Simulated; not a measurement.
# Ho2Cs2Se6Zn2, PBE: a self-consistent calculation at fixed positions

Program: an electronic-structure code (development build), plane waves with its own PAW datasets. The cell is strained, with displaced atoms. It was generated, and needn't be a real material.

## Input

Lengths are in Å, energies in eV and positions fractional. Keys for the starting density, mixing and convergence are left out.

```yaml
crystal:
  lattice:
    - [4.14943, -0.017368, 0.013225]
    - [2.107987, -8.044137, -0.063264]
    - [-0.034918, -0.096303, -11.319412]
  atoms:
    - { symbol: Ho, position: [0.017365, 0.024032, 0.001253] }
    - { symbol: Ho, position: [0.945849, 0.0377, 0.487949] }
    - { symbol: Cs, position: [0.667492, 0.524704, 0.692621] }
    - { symbol: Cs, position: [0.209523, 0.441536, 0.234741] }
    - { symbol: Se, position: [0.31837, 0.24357, 0.947041] }
    - { symbol: Se, position: [0.604394, 0.768287, 0.435452] }
    - { symbol: Se, position: [0.506865, 0.804271, 0.060965] }
    - { symbol: Se, position: [0.356566, 0.212506, 0.559762] }
    - { symbol: Se, position: [0.959947, 0.904143, 0.787637] }
    - { symbol: Se, position: [0.962919, 0.119527, 0.251747] }
    - { symbol: Zn, position: [0.42742, 0.06622, 0.762598] }
    - { symbol: Zn, position: [0.568204, 0.929968, 0.263395] }
kpoints:
  mp_grid: { grid: [5, 3, 2], shift: [0.5, 0.5, 0.5] }
magnetization:
  spin_polarized: false
scf:
  occupations: { method: fermi_dirac }
  lower_state_search: "off"
hamiltonian:
  pseudopotentials: { kind: paw }
  xc: pbe
basis:
  ecutwfc: 420
```

## Result

- Free energy: -73441.5828 eV per cell, -6120.1319 eV per atom (its zero depends on the PAW datasets)
- Energy extrapolated to zero smearing: -73440.8646 eV per cell
- Valence electrons: 180
- k-points at the start of the run: 15
- Spin: not polarised

Electrons near each atom are the smooth valence density's integral over a sphere (radii in Å: Ho 1.40, Cs 1.40, Se 1.40, Zn 1.40). The spheres may overlap, only waves up to 11 Å⁻¹ are summed, and the values aren't ionic charges.

| Atom | Electrons |
|---|---|
| Ho 1 | 19.18 |
| Ho 2 | 19.00 |
| Cs 3 | 6.69 |
| Cs 4 | 6.71 |
| Se 5 | 15.11 |
| Se 6 | 15.04 |
| Se 7 | 15.13 |
| Se 8 | 15.20 |
| Se 9 | 15.16 |
| Se 10 | 15.17 |
| Zn 11 | 11.34 |
| Zn 12 | 11.32 |

Long-wave Fourier components of the smooth valence density, as its integral over the cell times exp(-iG·r), in electrons:

| h k l | d, Å | Re | Im |
|---|---|---|---|
| 0 0 1 | 11.318 | 1.77 | -3.78 |
| 0 1 0 | 8.034 | 78.5 | -11.0 |
| 0 1 1 | 6.605 | 13.4 | -0.29 |
| 0 1 -1 | 6.499 | -2.97 | 2.47 |
| 0 0 2 | 5.659 | 19.0 | 6.92 |
| 0 1 2 | 4.665 | 7.10 | 6.39 |
| 0 1 -2 | 4.589 | 15.3 | -15.9 |
| 1 1 0 | 4.026 | -6.63 | -11.0 |
| 0 2 0 | 4.017 | 8.70 | -6.73 |
| 1 0 0 | 4.009 | 1.08 | -4.34 |
| 0 2 1 | 3.807 | 2.14 | 17.5 |
| 1 1 -1 | 3.795 | 22.9 | -1.59 |
| 1 0 -1 | 3.792 | -6.57 | -16.1 |
| 1 1 1 | 3.791 | -14.9 | -7.42 |

This state isn't known to be the ground state.
